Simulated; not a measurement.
# Ga4, PBE with spin-orbit coupling: a self-consistent calculation at fixed positions

Program: an electronic-structure code (development build), plane waves with its own PAW datasets. The cell matches entry 9008085 of the Crystallography Open Database, at 0.963 times its volume per atom.

## Input

Lengths are in Å, energies in eV and positions fractional. Keys for the starting density, mixing and convergence are left out.

```yaml
crystal:
  lattice:
    - [2.23342342, 3.78294425, 0.0]
    - [2.23342342, -3.78294425, 0.0]
    - [0.0, 0.0, -4.46783443]
  atoms:
    - { symbol: Ga, position: [0.1549, 0.8451, 0.919] }
    - { symbol: Ga, position: [0.3451, 0.6549, 0.419] }
    - { symbol: Ga, position: [0.8451, 0.1549, 0.081] }
    - { symbol: Ga, position: [0.6549, 0.3451, 0.581] }
kpoints:
  mp_grid: { grid: [5, 5, 4], shift: [0.0, 0.0, 0.5] }
magnetization:
  noncollinear: true
  spin_orbit: true
scf:
  occupations: { method: fermi_dirac }
hamiltonian:
  pseudopotentials: { kind: paw_fr }
  xc: pbe
basis:
  ecutwfc: 420
```

## Result

- Free energy: -15132.2763 eV per cell, -3783.0691 eV per atom (its zero depends on the PAW datasets)
- Energy extrapolated to zero smearing: -15132.2549 eV per cell
- Valence electrons: 52
- k-points at the start of the run: 18
- Spin: spinor wavefunctions, with every site's spin moment under 0.01 μB

Electrons near each atom are the smooth valence density's integral over a sphere (radii in Å: Ga 1.40). The spheres may overlap, only waves up to 11 Å⁻¹ are summed, and the values aren't ionic charges.

| Atom | Electrons |
|---|---|
| Ga 1 | 12.11 |
| Ga 2 | 12.11 |
| Ga 3 | 12.11 |
| Ga 4 | 12.11 |

Long-wave Fourier components of the smooth valence density, as its integral over the cell times exp(-iG·r), in electrons:

| h k l | d, Å | Re | Im |
|---|---|---|---|
| 1 -1 0 | 3.783 | -14.8 | 0.00 |
| 0 1 1 | 2.915 | 17.6 | 0.00 |
| 0 1 -1 | 2.915 | 17.6 | 0.00 |
| 1 0 1 | 2.915 | 17.6 | 0.00 |
| 1 0 -1 | 2.915 | 17.6 | 0.00 |
| 1 -1 1 | 2.887 | 16.1 | 0.00 |
| 1 -1 -1 | 2.887 | -16.1 | 0.00 |
| 0 0 2 | 2.234 | 15.8 | 0.00 |
| 1 1 0 | 2.233 | 30.1 | 0.00 |
| 1 -2 1 | 1.971 | -23.2 | 0.00 |
| 1 -2 -1 | 1.971 | -23.2 | 0.00 |
| 2 -1 1 | 1.971 | -23.2 | 0.00 |
| 2 -1 -1 | 1.971 | -23.2 | 0.00 |
| 0 1 2 | 1.932 | -18.9 | 0.00 |

This state isn't known to be the ground state.
